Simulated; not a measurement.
# Mn6As3, PBE: a self-consistent calculation at fixed positions

Program: an electronic-structure code (development build), plane waves with its own PAW datasets. The cell is a known structure type with other elements put in, at an estimated volume. It was generated, and needn't be a real material.

## Input

Lengths are in Å, energies in eV and positions fractional. Keys for the starting density, mixing and convergence are left out.

```yaml
crystal:
  lattice:
    - [6.248233, 0.0, 0.0]
    - [-3.124117, 5.41113, 0.0]
    - [0.0, 0.0, 3.553078]
  atoms:
    - { symbol: Mn, position: [0.5943, 0.0, 0.5] }
    - { symbol: Mn, position: [0.4057, 0.4057, 0.5] }
    - { symbol: Mn, position: [0.0, 0.5943, 0.5] }
    - { symbol: Mn, position: [0.2546, 0.0, 0.0] }
    - { symbol: Mn, position: [0.7454, 0.7454, 0.0] }
    - { symbol: Mn, position: [0.0, 0.2546, 0.0] }
    - { symbol: As, position: [0.0, 0.0, 0.5] }
    - { symbol: As, position: [0.3333, 0.6667, 0.0] }
    - { symbol: As, position: [0.6667, 0.3333, 0.0] }
kpoints:
  mp_grid: { grid: [4, 4, 5], shift: [0.0, 0.0, 0.0] }
magnetization:
  spin_polarized: false
scf:
  occupations: { method: cold, width: 0.1951 }
  lower_state_search: "off"
hamiltonian:
  pseudopotentials: { kind: paw }
  xc: pbe
basis:
  ecutwfc: 420
```

## Result

- Free energy: -37959.8765 eV per cell, -4217.7641 eV per atom (its zero depends on the PAW datasets)
- Energy extrapolated to zero smearing: -37959.8754 eV per cell
- Valence electrons: 135
- k-points at the start of the run: 21
- Spin: not polarised

Electrons near each atom are the smooth valence density's integral over a sphere (radii in Å: Mn 1.40, As 1.40). The spheres may overlap, only waves up to 11 Å⁻¹ are summed, and the values aren't ionic charges.

| Atom | Electrons |
|---|---|
| Mn 1 | 14.53 |
| Mn 2 | 14.53 |
| Mn 3 | 14.53 |
| Mn 4 | 14.96 |
| Mn 5 | 14.95 |
| Mn 6 | 14.96 |
| As 7 | 14.80 |
| As 8 | 14.56 |
| As 9 | 14.56 |

Long-wave Fourier components of the smooth valence density, as its integral over the cell times exp(-iG·r), in electrons:

| h k l | d, Å | Re | Im |
|---|---|---|---|
| 0 1 0 | 5.411 | 3.78 | 0.00 |
| 1 0 0 | 5.411 | 3.78 | 0.00 |
| 1 -1 0 | 5.411 | 3.77 | 0.00 |
| 0 0 1 | 3.553 | 11.2 | 0.00 |
| 1 1 0 | 3.124 | 5.82 | -0.21 |
| 2 -1 0 | 3.124 | 5.82 | 0.21 |
| 1 -2 0 | 3.124 | 5.82 | -0.21 |
| 0 1 1 | 2.970 | -3.39 | 0.00 |
| 0 1 -1 | 2.970 | -3.39 | 0.00 |
| 1 0 1 | 2.970 | -3.39 | 0.00 |
| 1 0 -1 | 2.970 | -3.39 | 0.00 |
| 1 -1 1 | 2.970 | -3.40 | 0.00 |
| 1 -1 -1 | 2.970 | -3.40 | 0.00 |
| 0 2 0 | 2.706 | 7.30 | 0.00 |

This state isn't known to be the ground state.
